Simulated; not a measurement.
# S4Ni2Li2, r2SCAN: a self-consistent calculation at fixed positions

Program: an electronic-structure code (development build), plane waves with its own PAW datasets. The cell is a known structure type with other elements put in, at an estimated volume. It was generated, and needn't be a real material.

## Input

Lengths are in Å, energies in eV and positions fractional. Keys for the starting density, mixing and convergence are left out.

```yaml
crystal:
  lattice:
    - [1.57534585, 2.72857424, 0.0]
    - [-1.57534585, 2.72857424, 0.0]
    - [0.0, 0.0, 13.9279404]
  atoms:
    - { symbol: S, position: [0.3333, 0.3334, 0.141] }
    - { symbol: S, position: [0.6666, 0.6667, 0.641] }
    - { symbol: S, position: [0.3333, 0.3334, 0.359] }
    - { symbol: S, position: [0.6667, 0.6667, 0.859] }
    - { symbol: Ni, position: [0.0, 0.0, 0.25], spin: 2.0 }
    - { symbol: Ni, position: [0.0, 0.0, 0.75], spin: -2.0 }
    - { symbol: Li, position: [0.0, 0.0, 0.0] }
    - { symbol: Li, position: [0.0, 0.0, 0.5] }
kpoints:
  mp_grid: { grid: [7, 7, 2], shift: [0.0, 0.0, 0.5] }
magnetization:
  spin_polarized: true
scf:
  occupations: { method: fermi_dirac, width: 0.0115 }
hamiltonian:
  pseudopotentials: { kind: paw }
  xc: r2scan
total_charge: -1
basis:
  ecutwfc: 500
```

## Result

- Free energy: -15719.1886 eV per cell, -1964.8986 eV per atom (its zero depends on the PAW datasets)
- Energy extrapolated to zero smearing: -15719.1875 eV per cell
- Valence electrons: 67
- k-points at the start of the run: 28
- Spin: collinear
- Total spin moment of the cell: about 0.0 μB

Electrons near each atom are the smooth valence density's integral over a sphere (radii in Å: S 1.32, Ni 1.38, Li 1.40). The spheres may overlap, only waves up to 11 Å⁻¹ are summed, and the values aren't ionic charges. The spin moments are the program's own, from other spheres that don't overlap.

| Atom | Electrons | Spin moment, μB |
|---|---|---|
| S 1 | 5.48 | 0.20 |
| S 2 | 5.48 | -0.20 |
| S 3 | 5.48 | 0.20 |
| S 4 | 5.48 | -0.20 |
| Ni 5 | 17.82 | 1.18 |
| Ni 6 | 17.82 | -1.18 |
| Li 7 | 2.67 | 0.00 |
| Li 8 | 2.67 | 0.00 |

Long-wave Fourier components of the smooth valence density, as its integral over the cell times exp(-iG·r), in electrons:

| h k l | d, Å | Re | Im |
|---|---|---|---|
| 0 0 2 | 6.964 | -32.8 | 0.00 |
| 0 0 4 | 3.482 | 20.5 | 0.00 |
| 0 1 0 | 2.729 | 24.9 | 0.00 |
| 1 1 0 | 2.729 | 24.9 | 0.00 |
| 1 0 0 | 2.729 | 24.9 | 0.00 |
| 0 1 1 | 2.678 | -5.69 | 0.00 |
| 0 1 -1 | 2.678 | 5.69 | 0.00 |
| 1 1 1 | 2.678 | 5.69 | 0.00 |
| 1 1 -1 | 2.678 | -5.69 | 0.00 |
| 1 0 1 | 2.678 | -5.69 | 0.00 |
| 1 0 -1 | 2.678 | 5.69 | 0.00 |
| 0 1 2 | 2.541 | -20.7 | 0.00 |
| 0 1 -2 | 2.541 | -20.7 | 0.00 |
| 1 1 2 | 2.541 | -20.7 | 0.00 |

This state isn't known to be the ground state.
